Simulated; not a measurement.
# GdPb3, a composed functional: a self-consistent calculation at fixed positions

Program: an electronic-structure code (development build), plane waves with its own PAW datasets. The cell matches entry 1523856 of the Crystallography Open Database, at 0.986 times its volume per atom.

## Input

Lengths are in Å, energies in eV and positions fractional. Keys for the starting density, mixing and convergence are left out.

```yaml
crystal:
  lattice:
    - [4.805557, 0.0, 0.0]
    - [0.0, 4.805557, 0.0]
    - [0.0, 0.0, 4.805557]
  atoms:
    - { symbol: Gd, position: [0.0, 0.0, 0.0] }
    - { symbol: Pb, position: [0.0, 0.5, 0.5] }
    - { symbol: Pb, position: [0.5, 0.0, 0.5] }
    - { symbol: Pb, position: [0.5, 0.5, 0.0] }
kpoints:
  mp_grid: { grid: [4, 4, 4], shift: [0.5, 0.5, 0.5] }
magnetization:
  spin_polarized: false
scf:
  occupations: { method: fermi_dirac }
  lower_state_search: "off"
hamiltonian:
  pseudopotentials: { kind: paw }
  xc: { exchange: b88, correlation: none }
basis:
  ecutwfc: 420
```

## Result

- Free energy: -44693.0255 eV per cell, -11173.2564 eV per atom (its zero depends on the PAW datasets)
- Energy extrapolated to zero smearing: -44692.7426 eV per cell
- Valence electrons: 60
- k-points at the start of the run: 4
- Spin: not polarised

Electrons near each atom are the smooth valence density's integral over a sphere (radii in Å: Gd 1.40, Pb 1.40). The spheres may overlap, only waves up to 11 Å⁻¹ are summed, and the values aren't ionic charges.

| Atom | Electrons |
|---|---|
| Gd 1 | 15.87 |
| Pb 2 | 12.11 |
| Pb 3 | 12.11 |
| Pb 4 | 12.11 |

Long-wave Fourier components of the smooth valence density, as its integral over the cell times exp(-iG·r), in electrons:

| h k l | d, Å | Re | Im |
|---|---|---|---|
| 0 0 1 | 4.806 | 3.44 | 0.00 |
| 0 1 0 | 4.806 | 3.44 | 0.00 |
| 1 0 0 | 4.806 | 3.44 | 0.00 |
| 0 1 1 | 3.398 | 3.10 | 0.00 |
| 0 1 -1 | 3.398 | 3.10 | 0.00 |
| 1 0 1 | 3.398 | 3.10 | 0.00 |
| 1 0 -1 | 3.398 | 3.10 | 0.00 |
| 1 1 0 | 3.398 | 3.10 | 0.00 |
| 1 -1 0 | 3.398 | 3.10 | 0.00 |
| 1 1 1 | 2.775 | 30.4 | 0.00 |
| 1 1 -1 | 2.775 | 30.4 | 0.00 |
| 1 -1 1 | 2.775 | 30.4 | 0.00 |
| 1 -1 -1 | 2.775 | 30.4 | 0.00 |
| 0 0 2 | 2.403 | 25.5 | 0.00 |

A later search on this cell and these settings reached a state 29 meV per atom lower, so the state above isn't the ground state.
